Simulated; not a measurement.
# Na2O2Pt, PBE: a self-consistent calculation at fixed positions

Program: an electronic-structure code (development build), plane waves with its own PAW datasets. The cell is strained, with displaced atoms. It was generated, and needn't be a real material.

## Input

Lengths are in Å, energies in eV and positions fractional. Keys for the starting density, mixing and convergence are left out.

```yaml
crystal:
  lattice:
    - [0.061572, 3.090009, -0.040904]
    - [4.578499, 0.090512, -0.133699]
    - [2.459829, 1.653132, -4.967827]
  atoms:
    - { symbol: Na, position: [0.336219, 0.321653, 0.360243] }
    - { symbol: Na, position: [0.673781, 0.660944, 0.640467] }
    - { symbol: O, position: [0.360551, 0.838926, 0.287922] }
    - { symbol: O, position: [0.646427, 0.135164, 0.721416] }
    - { symbol: Pt, position: [0.018891, 0.990864, 0.000646] }
kpoints:
  mp_grid: { grid: [6, 5, 4], shift: [0.5, 0.0, 0.5] }
magnetization:
  spin_polarized: false
scf:
  occupations: { method: fermi_dirac }
  lower_state_search: "off"
hamiltonian:
  pseudopotentials: { kind: paw }
  xc: pbe
basis:
  ecutwfc: 420
```

## Result

- Free energy: -16631.0797 eV per cell, -3326.2159 eV per atom (its zero depends on the PAW datasets)
- Energy extrapolated to zero smearing: -16631.0796 eV per cell
- Valence electrons: 48
- k-points at the start of the run: 60
- Spin: not polarised

Electrons near each atom are the smooth valence density's integral over a sphere (radii in Å: Na 1.40, O 0.95, Pt 1.40). The spheres may overlap, only waves up to 11 Å⁻¹ are summed, and the values aren't ionic charges.

| Atom | Electrons |
|---|---|
| Na 1 | 8.48 |
| Na 2 | 8.49 |
| O 3 | 5.66 |
| O 4 | 5.67 |
| Pt 5 | 17.17 |

Long-wave Fourier components of the smooth valence density, as the integral over the cell of the density times exp(-iG·r), in electrons:

| h k l | d, Å | Re | Im |
|---|---|---|---|
| 0 0 1 | 4.873 | 2.43 | 0.02 |
| 0 1 1 | 4.232 | 15.1 | 0.80 |
| 0 1 0 | 4.050 | 12.3 | 0.89 |
| 1 0 1 | 2.964 | 0.25 | -0.86 |
| 1 0 0 | 2.923 | -1.35 | -0.94 |
| 0 1 2 | 2.722 | 14.6 | 0.93 |
| 1 1 1 | 2.605 | 13.7 | -0.60 |
| 0 1 -1 | 2.579 | 14.2 | 0.45 |
| 1 -1 0 | 2.514 | 13.3 | -1.83 |
| 0 0 2 | 2.437 | -0.43 | 0.34 |
| 1 1 2 | 2.350 | 0.77 | -0.73 |
| 0 2 1 | 2.285 | 25.8 | 2.98 |
| 1 0 2 | 2.266 | 25.3 | -1.91 |
| 1 1 0 | 2.249 | 3.51 | -0.50 |

This state isn't known to be the ground state.
